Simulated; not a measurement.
# Nd2Fe2Si4, PBE: a self-consistent calculation at fixed positions

Program: an electronic-structure code (development build), plane waves with its own PAW datasets. The cell matches entry 1008442 of the Crystallography Open Database, at 0.981 times its volume per atom.

## Input

Lengths are in Å, energies in eV and positions fractional. Keys for the starting density, mixing and convergence are left out.

```yaml
crystal:
  lattice:
    - [4.055866, 0.0, 0.0]
    - [2.027933, -8.435645, 0.0]
    - [0.0, 0.0, -3.978366]
  atoms:
    - { symbol: Nd, position: [0.1028, 0.7944, 0.75] }
    - { symbol: Nd, position: [0.8972, 0.2056, 0.25] }
    - { symbol: Fe, position: [0.7527, 0.4946, 0.75] }
    - { symbol: Fe, position: [0.2473, 0.5054, 0.25] }
    - { symbol: Si, position: [0.4614, 0.0772, 0.75] }
    - { symbol: Si, position: [0.5386, 0.9228, 0.25] }
    - { symbol: Si, position: [0.3232, 0.3536, 0.75] }
    - { symbol: Si, position: [0.6768, 0.6464, 0.25] }
kpoints:
  mp_grid: { grid: [5, 2, 5], shift: [0.5, 0.5, 0.5] }
magnetization:
  spin_polarized: false
scf:
  occupations: { method: fermi_dirac }
  lower_state_search: "off"
hamiltonian:
  pseudopotentials: { kind: paw }
  xc: pbe
basis:
  ecutwfc: 420
```

## Result

- Free energy: -26168.3955 eV per cell, -3271.0494 eV per atom (its zero depends on the PAW datasets)
- Energy extrapolated to zero smearing: -26167.8343 eV per cell
- Valence electrons: 76
- k-points at the start of the run: 15
- Spin: not polarised

Electrons near each atom are the smooth valence density's integral over a sphere (radii in Å: Nd 1.40, Fe 1.40, Si 1.40). The spheres may overlap, only waves up to 11 Å⁻¹ are summed, and the values aren't ionic charges.

| Atom | Electrons |
|---|---|
| Nd 1 | 11.60 |
| Nd 2 | 11.60 |
| Fe 3 | 15.94 |
| Fe 4 | 15.94 |
| Si 5 | 3.64 |
| Si 6 | 3.64 |
| Si 7 | 3.80 |
| Si 8 | 3.80 |

Long-wave Fourier components of the smooth valence density, as its integral over the cell times exp(-iG·r), in electrons:

| h k l | d, Å | Re | Im |
|---|---|---|---|
| 0 1 0 | 8.436 | -21.7 | 0.00 |
| 0 2 0 | 4.218 | 12.4 | 0.00 |
| 1 0 0 | 3.943 | 8.94 | 0.00 |
| 1 1 0 | 3.943 | 8.94 | 0.00 |
| 0 1 1 | 3.598 | -10.3 | 0.00 |
| 0 1 -1 | 3.598 | 10.3 | 0.00 |
| 1 2 0 | 3.290 | -5.76 | 0.00 |
| 1 -1 0 | 3.290 | -5.76 | 0.00 |
| 0 2 1 | 2.894 | -8.34 | 0.00 |
| 0 2 -1 | 2.894 | 8.34 | 0.00 |
| 0 3 0 | 2.812 | -28.8 | 0.00 |
| 1 0 1 | 2.801 | -12.9 | 0.00 |
| 1 0 -1 | 2.801 | 12.9 | 0.00 |
| 1 1 1 | 2.801 | 12.9 | 0.00 |

This state isn't known to be the ground state.
